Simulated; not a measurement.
# O10Sr2CsTa3, r2SCAN: a self-consistent calculation at fixed positions

Program: an electronic-structure code (development build), plane waves with its own PAW datasets. The cell is strained, with displaced atoms. It was generated, and needn't be a real material.

## Input

Lengths are in Å, energies in eV and positions fractional. Keys for the starting density, mixing and convergence are left out.

```yaml
crystal:
  lattice:
    - [3.90223833, -0.01913176, -0.04895959]
    - [-0.01913176, 3.84178002, -0.02883036]
    - [-0.19508369, -0.11487704, 15.556443]
  atoms:
    - { symbol: O, position: [0.01018131, 0.50625131, 0.25607884] }
    - { symbol: O, position: [0.5036253, 0.99599285, 0.25783009] }
    - { symbol: O, position: [0.01634811, 0.5029076, 0.74012438] }
    - { symbol: O, position: [0.48340445, 0.99779165, 0.74295468] }
    - { symbol: Sr, position: [0.50299203, 0.50843337, 0.14291683] }
    - { symbol: Sr, position: [0.49052441, 0.49130015, 0.85155186] }
    - { symbol: O, position: [0.9830879, 0.99182664, 0.39723617] }
    - { symbol: O, position: [0.99279475, 0.98485299, 0.60146218] }
    - { symbol: Cs, position: [0.48943398, 0.50527638, 0.49818168] }
    - { symbol: Ta, position: [0.99032352, 0.98634321, 0.28794014] }
    - { symbol: Ta, position: [0.99889619, 0.99748609, 0.71602416] }
    - { symbol: O, position: [0.99010976, 0.00910737, 0.13054311] }
    - { symbol: O, position: [0.99578149, 0.9962997, 0.87343752] }
    - { symbol: O, position: [0.00718088, 0.48530023, 0.00081815] }
    - { symbol: O, position: [0.50222557, 0.00559758, 0.99783864] }
    - { symbol: Ta, position: [0.00083282, 0.01994561, 0.99929373] }
kpoints:
  mp_grid: { grid: [5, 5, 2], shift: [0.0, 0.5, 0.0] }
magnetization:
  spin_polarized: false
scf:
  occupations: { method: fermi_dirac, width: 0.0923 }
  lower_state_search: "off"
hamiltonian:
  pseudopotentials: { kind: paw }
  xc: r2scan
basis:
  ecutwfc: 500
```

## Result

- Free energy: -48339.2020 eV per cell, -3021.2001 eV per atom (its zero depends on the PAW datasets)
- Energy extrapolated to zero smearing: -48339.2020 eV per cell
- Valence electrons: 128
- k-points at the start of the run: 26
- Spin: not polarised

Electrons near each atom are the smooth valence density's integral over a sphere (radii in Å: O 0.95, Sr 1.40, Cs 1.40, Ta 1.40). The spheres may overlap, only waves up to 11 Å⁻¹ are summed, and the values aren't ionic charges.

| Atom | Electrons |
|---|---|
| O 1 | 5.86 |
| O 2 | 5.83 |
| O 3 | 5.88 |
| O 4 | 5.86 |
| Sr 5 | 8.05 |
| Sr 6 | 8.07 |
| O 7 | 5.87 |
| O 8 | 5.76 |
| Cs 9 | 6.69 |
| Ta 10 | 12.35 |
| Ta 11 | 12.15 |
| O 12 | 5.73 |
| O 13 | 5.77 |
| O 14 | 5.94 |
| O 15 | 5.87 |
| Ta 16 | 12.30 |

Long-wave Fourier components of the smooth valence density, as the integral over the cell of the density times exp(-iG·r), in electrons:

| h k l | d, Å | Re | Im |
|---|---|---|---|
| 0 0 1 | 15.551 | 19.5 | 0.10 |
| 0 0 2 | 7.776 | -14.8 | 0.50 |
| 0 0 3 | 5.184 | 12.3 | -0.63 |
| 1 0 0 | 3.901 | 28.7 | -0.23 |
| 0 0 4 | 3.888 | 23.8 | 0.03 |
| 0 1 0 | 3.841 | 28.5 | 0.36 |
| 1 0 -1 | 3.807 | -1.50 | -0.24 |
| 1 0 1 | 3.762 | 2.45 | -0.60 |
| 0 1 -1 | 3.742 | -0.27 | -2.73 |
| 0 1 1 | 3.716 | 1.29 | -2.72 |
| 1 0 -2 | 3.523 | -4.68 | 0.63 |
| 0 1 -2 | 3.465 | -4.72 | -3.31 |
| 1 0 2 | 3.452 | -4.52 | 0.54 |
| 0 1 2 | 3.424 | -4.39 | -1.44 |

This state isn't known to be the ground state.
